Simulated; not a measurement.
# Fe2Ge2Pr, PBE: a self-consistent calculation at fixed positions

Program: an electronic-structure code (development build), plane waves with its own PAW datasets. The cell matches entry 1541198 of the Crystallography Open Database, at 0.990 times its volume per atom.

## Input

Lengths are in Å, energies in eV and positions fractional. Keys for the starting density, mixing and convergence are left out.

```yaml
crystal:
  lattice:
    - [0.0, 4.055409, 0.0]
    - [4.055409, 0.0, 0.0]
    - [2.027704, 2.027704, -5.220006]
  atoms:
    - { symbol: Fe, position: [0.75, 0.25, 0.5] }
    - { symbol: Fe, position: [0.25, 0.75, 0.5] }
    - { symbol: Ge, position: [0.372, 0.372, 0.256] }
    - { symbol: Ge, position: [0.628, 0.628, 0.744] }
    - { symbol: Pr, position: [0.0, 0.0, 0.0] }
kpoints:
  mp_grid: { grid: [5, 5, 4], shift: [0.0, 0.0, 0.0] }
magnetization:
  spin_polarized: false
scf:
  occupations: { method: fermi_dirac }
  lower_state_search: "off"
hamiltonian:
  pseudopotentials: { kind: paw }
  xc: pbe
basis:
  ecutwfc: 420
```

## Result

- Free energy: -24487.2097 eV per cell, -4897.4419 eV per atom (its zero depends on the PAW datasets)
- Energy extrapolated to zero smearing: -24486.9574 eV per cell
- Valence electrons: 73
- k-points at the start of the run: 33
- Spin: not polarised

Electrons near each atom are the smooth valence density's integral over a sphere (radii in Å: Fe 1.40, Ge 1.40, Pr 1.40). The spheres may overlap, only waves up to 11 Å⁻¹ are summed, and the values aren't ionic charges.

| Atom | Electrons |
|---|---|
| Fe 1 | 15.82 |
| Fe 2 | 15.82 |
| Ge 3 | 13.34 |
| Ge 4 | 13.34 |
| Pr 5 | 10.48 |

Long-wave Fourier components of the smooth valence density, as its integral over the cell times exp(-iG·r), in electrons:

| h k l | d, Å | Re | Im |
|---|---|---|---|
| 0 0 1 | 5.220 | -19.9 | 0.00 |
| 0 1 0 | 3.780 | -7.69 | 0.00 |
| 0 1 1 | 3.780 | -7.69 | 0.00 |
| 1 0 0 | 3.780 | -7.69 | 0.00 |
| 1 0 1 | 3.780 | -7.69 | 0.00 |
| 1 -1 0 | 2.868 | 1.70 | 0.00 |
| 1 1 1 | 2.868 | 1.70 | 0.00 |
| 0 1 2 | 2.641 | 17.9 | 0.00 |
| 0 1 -1 | 2.641 | 17.9 | 0.00 |
| 1 0 2 | 2.641 | 17.9 | 0.00 |
| 1 0 -1 | 2.641 | 17.9 | 0.00 |
| 0 0 2 | 2.610 | 7.48 | 0.00 |
| 1 1 0 | 2.513 | 23.8 | 0.00 |
| 1 1 2 | 2.513 | 23.8 | 0.00 |

This state isn't known to be the ground state.
